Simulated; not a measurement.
# Cs2In6V2, PBE: a self-consistent calculation at fixed positions

Program: an electronic-structure code (development build), plane waves with its own PAW datasets. The cell is a known structure type with other elements put in, at an estimated volume. It was generated, and needn't be a real material.

## Input

Lengths are in Å, energies in eV and positions fractional. Keys for the starting density, mixing and convergence are left out.

```yaml
crystal:
  lattice:
    - [3.675249, 6.365718, 0.0]
    - [-3.675249, 6.365718, 0.0]
    - [0.0, 0.0, 6.129034]
  atoms:
    - { symbol: Cs, position: [0.3333, 0.3334, 0.25] }
    - { symbol: Cs, position: [0.6666, 0.6667, 0.75] }
    - { symbol: In, position: [0.169, 0.662, 0.75] }
    - { symbol: In, position: [0.338, 0.831, 0.25] }
    - { symbol: In, position: [0.169, 0.169, 0.75] }
    - { symbol: In, position: [0.831, 0.338, 0.25] }
    - { symbol: In, position: [0.662, 0.169, 0.75] }
    - { symbol: In, position: [0.831, 0.831, 0.25] }
    - { symbol: V, position: [0.0, 0.0, 0.0] }
    - { symbol: V, position: [0.0, 0.0, 0.5] }
kpoints:
  mp_grid: { grid: [3, 3, 3], shift: [0.0, 0.0, 0.5] }
magnetization:
  spin_polarized: false
scf:
  occupations: { method: methfessel_paxton, width: 0.2636 }
  lower_state_search: "off"
hamiltonian:
  pseudopotentials: { kind: paw }
  xc: pbe
basis:
  ecutwfc: 420
```

## Result

- Free energy: -50749.7057 eV per cell, -5074.9706 eV per atom (its zero depends on the PAW datasets)
- Energy extrapolated to zero smearing: -50749.6921 eV per cell
- Valence electrons: 122
- k-points at the start of the run: 8
- Spin: not polarised

Electrons near each atom are the smooth valence density's integral over a sphere (radii in Å: Cs 1.40, In 1.40, V 1.40). The spheres may overlap, only waves up to 11 Å⁻¹ are summed, and the values aren't ionic charges.

| Atom | Electrons |
|---|---|
| Cs 1 | 6.74 |
| Cs 2 | 6.74 |
| In 3 | 11.48 |
| In 4 | 11.48 |
| In 5 | 11.48 |
| In 6 | 11.48 |
| In 7 | 11.48 |
| In 8 | 11.48 |
| V 9 | 12.24 |
| V 10 | 12.24 |

Long-wave Fourier components of the smooth valence density, as its integral over the cell times exp(-iG·r), in electrons:

| h k l | d, Å | Re | Im |
|---|---|---|---|
| 1 1 0 | 6.366 | 26.7 | 0.00 |
| 1 0 0 | 6.366 | 26.6 | 0.00 |
| 0 1 0 | 6.366 | 26.6 | 0.00 |
| 1 1 1 | 4.415 | -8.58 | 0.00 |
| 1 1 -1 | 4.415 | 8.58 | 0.00 |
| 1 0 1 | 4.415 | 8.59 | 0.00 |
| 1 0 -1 | 4.415 | -8.59 | 0.00 |
| 0 1 1 | 4.415 | 8.59 | 0.00 |
| 0 1 -1 | 4.415 | -8.59 | 0.00 |
| 2 1 0 | 3.675 | 9.89 | 0.00 |
| 1 2 0 | 3.675 | 9.89 | 0.00 |
| 1 -1 0 | 3.675 | 9.89 | 0.01 |
| 2 2 0 | 3.183 | -9.91 | 0.00 |
| 2 0 0 | 3.183 | -9.91 | 0.00 |

This state isn't known to be the ground state.
